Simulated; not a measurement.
# In2Sb4Se8F2, PBE: a self-consistent calculation at fixed positions

Program: an electronic-structure code (development build), plane waves with its own PAW datasets. The cell is a known structure type with other elements put in, then strained and with its atoms displaced. It was generated, and needn't be a real material.

## Input

Lengths are in Å, energies in eV and positions fractional. Keys for the starting density, mixing and convergence are left out.

```yaml
crystal:
  lattice:
    - [-0.003745, 3.822251, 0.071153]
    - [9.830915, -1.920788, 0.01186]
    - [-4.591195, 1.727857, -9.989285]
  atoms:
    - { symbol: In, position: [0.150394, 0.896926, 0.55997] }
    - { symbol: In, position: [0.839928, 0.112181, 0.434953] }
    - { symbol: Sb, position: [0.458031, 0.676895, 0.766768] }
    - { symbol: Sb, position: [0.549362, 0.317839, 0.221315] }
    - { symbol: Sb, position: [0.788265, 0.697735, 0.102796] }
    - { symbol: Sb, position: [0.201386, 0.302085, 0.904719] }
    - { symbol: Se, position: [0.230809, 0.500114, 0.134764] }
    - { symbol: Se, position: [0.795101, 0.487914, 0.860493] }
    - { symbol: Se, position: [0.381851, 0.823068, 0.015764] }
    - { symbol: Se, position: [0.588229, 0.167308, 0.972028] }
    - { symbol: Se, position: [0.054087, 0.859672, 0.773175] }
    - { symbol: Se, position: [0.972392, 0.138463, 0.213812] }
    - { symbol: F, position: [0.590585, 0.676973, 0.471524] }
    - { symbol: F, position: [0.42435, 0.320854, 0.533895] }
    - { symbol: Se, position: [0.295299, 0.924379, 0.337338] }
    - { symbol: Se, position: [0.69291, 0.081471, 0.650273] }
kpoints:
  mp_grid: { grid: [5, 2, 2], shift: [0.0, 0.0, 0.0] }
magnetization:
  spin_polarized: false
scf:
  occupations: { method: fermi_dirac }
  lower_state_search: "off"
hamiltonian:
  pseudopotentials: { kind: paw }
  xc: pbe
basis:
  ecutwfc: 420
```

## Result

- Free energy: -82503.7331 eV per cell, -5156.4833 eV per atom (its zero depends on the PAW datasets)
- Energy extrapolated to zero smearing: -82503.7323 eV per cell
- Valence electrons: 228
- k-points at the start of the run: 12
- Spin: not polarised

Electrons near each atom are the smooth valence density's integral over a sphere (radii in Å: In 1.40, Sb 1.40, Se 1.40, F 0.96). The spheres may overlap, only waves up to 11 Å⁻¹ are summed, and the values aren't ionic charges.

| Atom | Electrons |
|---|---|
| In 1 | 11.53 |
| In 2 | 11.53 |
| Sb 3 | 13.05 |
| Sb 4 | 13.10 |
| Sb 5 | 13.08 |
| Sb 6 | 13.18 |
| Se 7 | 15.16 |
| Se 8 | 15.08 |
| Se 9 | 15.16 |
| Se 10 | 15.21 |
| Se 11 | 15.14 |
| Se 12 | 15.15 |
| F 13 | 6.58 |
| F 14 | 6.59 |
| Se 15 | 15.20 |
| Se 16 | 15.22 |

Long-wave Fourier components of the smooth valence density, as its integral over the cell times exp(-iG·r), in electrons:

| h k l | d, Å | Re | Im |
|---|---|---|---|
| 0 0 1 | 9.997 | 29.8 | 0.53 |
| 0 1 0 | 8.916 | 21.9 | -1.87 |
| 0 1 -1 | 8.723 | -17.9 | -0.37 |
| 0 1 1 | 5.588 | -50.4 | -1.99 |
| 0 1 -2 | 5.446 | -3.66 | -2.09 |
| 0 0 2 | 4.999 | -2.22 | -2.98 |
| 0 2 -1 | 4.913 | -14.4 | 2.07 |
| 0 2 0 | 4.458 | -14.3 | -0.34 |
| 0 2 -2 | 4.362 | 0.95 | -2.06 |
| 1 0 0 | 3.744 | -13.5 | -3.07 |
| 0 1 2 | 3.740 | 8.97 | -1.03 |
| 1 -1 1 | 3.720 | 0.09 | -3.78 |
| 0 1 -3 | 3.669 | -9.36 | -0.41 |
| 1 -1 0 | 3.651 | -6.60 | -2.84 |

This state isn't known to be the ground state.
